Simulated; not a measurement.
# Se2Mo, a composed functional: a self-consistent calculation at fixed positions

Program: an electronic-structure code (development build), plane waves with its own PAW datasets. The cell matches entry 1528933 of the Crystallography Open Database, at 1.045 times its volume per atom.

## Input

Lengths are in Å, energies in eV and positions fractional. Keys for the starting density, mixing and convergence are left out.

```yaml
crystal:
  lattice:
    - [1.67051318, 0.96447271, 6.56026563]
    - [-1.67051318, 0.96447271, 6.56026563]
    - [0.0, -1.92894543, 6.56026563]
  atoms:
    - { symbol: Se, position: [0.7497, 0.7496, 0.7497] }
    - { symbol: Mo, position: [0.3333, 0.3334, 0.3333] }
    - { symbol: Se, position: [0.5833, 0.5834, 0.5833] }
kpoints:
  mp_grid: { grid: [6, 6, 6], shift: [0.5, 0.5, 0.5] }
magnetization:
  spin_polarized: false
scf:
  occupations: { method: fermi_dirac }
  lower_state_search: "off"
hamiltonian:
  pseudopotentials: { kind: paw }
  xc:
    exchange: { pbe: { weight: 1.0, kappa: 0.454, mu: 0.2713 } }
    correlation: lyp
basis:
  ecutwfc: 420
```

## Result

- Free energy: -15941.6788 eV per cell, -5313.8929 eV per atom (its zero depends on the PAW datasets)
- Energy extrapolated to zero smearing: -15941.6783 eV per cell
- Valence electrons: 46
- k-points at the start of the run: 63
- Spin: not polarised

Electrons near each atom are the smooth valence density's integral over a sphere (radii in Å: Se 1.40, Mo 1.40). The spheres may overlap, only waves up to 11 Å⁻¹ are summed, and the values aren't ionic charges.

| Atom | Electrons |
|---|---|
| Se 1 | 15.20 |
| Mo 2 | 12.84 |
| Se 3 | 15.20 |

Long-wave Fourier components of the smooth valence density, as its integral over the cell times exp(-iG·r), in electrons:

| h k l | d, Å | Re | Im |
|---|---|---|---|
| 1 1 1 | 6.560 | 12.2 | 0.00 |
| 2 2 2 | 3.280 | -14.6 | -0.14 |
| 1 0 0 | 2.863 | -12.9 | 9.50 |
| 0 0 1 | 2.863 | -12.9 | 9.50 |
| 0 1 0 | 2.863 | -12.9 | 9.51 |
| 0 1 1 | 2.776 | -8.72 | -2.87 |
| 1 1 0 | 2.776 | -8.72 | -2.87 |
| 1 0 1 | 2.776 | -8.72 | -2.87 |
| 2 1 1 | 2.494 | 1.70 | -13.5 |
| 1 1 2 | 2.494 | 1.70 | -13.5 |
| 1 2 1 | 2.494 | 1.70 | -13.5 |
| 1 2 2 | 2.331 | 4.93 | 18.3 |
| 2 2 1 | 2.331 | 4.93 | 18.3 |
| 2 1 2 | 2.331 | 4.93 | 18.3 |

This state isn't known to be the ground state.
